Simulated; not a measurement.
# Cu, PBE: a self-consistent calculation at fixed positions

Program: an electronic-structure code (development build), plane waves with its own PAW datasets. The system is an isolated atom, molecule or cluster in a periodic box.

## Input

Lengths are in Å, energies in eV and positions fractional. Keys for the starting density, mixing and convergence are left out.

```yaml
crystal:
  lattice:
    - [7.815287, 0.0, 0.0]
    - [0.0, 8.707045, 0.0]
    - [0.0, 0.0, 7.24657]
  atoms:
    - { symbol: Cu, position: [0.947926, 0.965548, 0.752188] }
kpoints:
  mp_grid: { grid: [1, 1, 1], shift: [0.0, 0.0, 0.0] }
magnetization:
  spin_polarized: false
scf:
  occupations: { method: fermi_dirac }
  lower_state_search: "off"
hamiltonian:
  pseudopotentials: { kind: paw }
  xc: pbe
basis:
  ecutwfc: 420
```

## Result

- Free energy: -6621.6021 eV per cell, -6621.6021 eV per atom (its zero depends on the PAW datasets)
- Energy extrapolated to zero smearing: -6621.5190 eV per cell
- Valence electrons: 19
- k-points at the start of the run: 1
- Spin: not polarised

Electrons near each atom are the smooth valence density's integral over a sphere (radii in Å: Cu 1.40). The spheres may overlap, only waves up to 11 Å⁻¹ are summed, and the values aren't ionic charges.

| Atom | Electrons |
|---|---|
| Cu 1 | 17.89 |

Long-wave Fourier components of the smooth valence density, as its integral over the cell times exp(-iG·r), in electrons:

| h k l | d, Å | Re | Im |
|---|---|---|---|
| 0 1 0 | 8.707 | 17.8 | 3.92 |
| 1 0 0 | 7.815 | 17.1 | 5.82 |
| 0 0 1 | 7.247 | 0.25 | 18.0 |
| 1 1 0 | 5.816 | 15.0 | 9.04 |
| 1 -1 0 | 5.816 | 17.4 | 1.93 |
| 0 1 1 | 5.570 | -3.49 | 17.0 |
| 0 1 -1 | 5.570 | 3.96 | -16.9 |
| 1 0 1 | 5.314 | -5.31 | 16.4 |
| 1 0 -1 | 5.314 | 5.75 | -16.2 |
| 1 1 1 | 4.536 | -8.43 | 14.4 |
| 1 1 -1 | 4.536 | 8.82 | -14.1 |
| 1 -1 1 | 4.536 | -1.61 | 16.6 |
| 1 -1 -1 | 4.536 | 2.07 | -16.5 |
| 0 2 0 | 4.354 | 15.0 | 6.93 |

This state isn't known to be the ground state.
